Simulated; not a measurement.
# NaO2, PBE: a self-consistent calculation at fixed positions

Program: an electronic-structure code (development build), plane waves with its own PAW datasets. The cell is a known structure type with other elements put in, at an estimated volume. It was generated, and needn't be a real material.

## Input

Lengths are in Å, energies in eV and positions fractional. Keys for the starting density, mixing and convergence are left out.

```yaml
crystal:
  lattice:
    - [0.0, 2.577986, 2.577986]
    - [2.577986, 0.0, 2.577986]
    - [2.577986, 2.577986, 0.0]
  atoms:
    - { symbol: Na, position: [0.0, 0.0, 0.0] }
    - { symbol: O, position: [0.25, 0.25, 0.25] }
    - { symbol: O, position: [0.75, 0.75, 0.75] }
kpoints:
  mp_grid: { grid: [6, 6, 6], shift: [0.0, 0.0, 0.0] }
magnetization:
  spin_polarized: false
scf:
  occupations: { method: cold, width: 0.1692 }
  lower_state_search: "off"
hamiltonian:
  pseudopotentials: { kind: paw }
  xc: pbe
basis:
  ecutwfc: 420
```

## Result

- Free energy: -2614.8214 eV per cell, -871.6071 eV per atom (its zero depends on the PAW datasets)
- Energy extrapolated to zero smearing: -2614.8218 eV per cell
- Valence electrons: 21
- k-points at the start of the run: 16
- Spin: not polarised

Electrons near each atom are the smooth valence density's integral over a sphere (radii in Å: Na 1.40, O 0.95). The spheres may overlap, only waves up to 11 Å⁻¹ are summed, and the values aren't ionic charges.

| Atom | Electrons |
|---|---|
| Na 1 | 8.84 |
| O 2 | 5.23 |
| O 3 | 5.23 |

Long-wave Fourier components of the smooth valence density, as its integral over the cell times exp(-iG·r), in electrons:

| h k l | d, Å | Re | Im |
|---|---|---|---|
| 0 0 1 | 2.977 | 6.66 | 0.00 |
| 0 1 0 | 2.977 | 6.66 | 0.00 |
| 1 0 0 | 2.977 | 6.66 | 0.00 |
| 1 1 1 | 2.977 | 6.66 | 0.00 |
| 0 1 1 | 2.578 | -1.42 | 0.00 |
| 1 0 1 | 2.578 | -1.42 | 0.00 |
| 1 1 0 | 2.578 | -1.42 | 0.00 |
| 0 1 -1 | 1.823 | 9.95 | 0.00 |
| 1 0 -1 | 1.823 | 9.95 | 0.00 |
| 1 1 2 | 1.823 | 9.95 | 0.00 |
| 1 2 1 | 1.823 | 9.95 | 0.00 |
| 1 -1 0 | 1.823 | 9.95 | 0.00 |
| 2 1 1 | 1.823 | 9.95 | 0.00 |
| 0 1 2 | 1.555 | 4.18 | 0.00 |

This state isn't known to be the ground state.
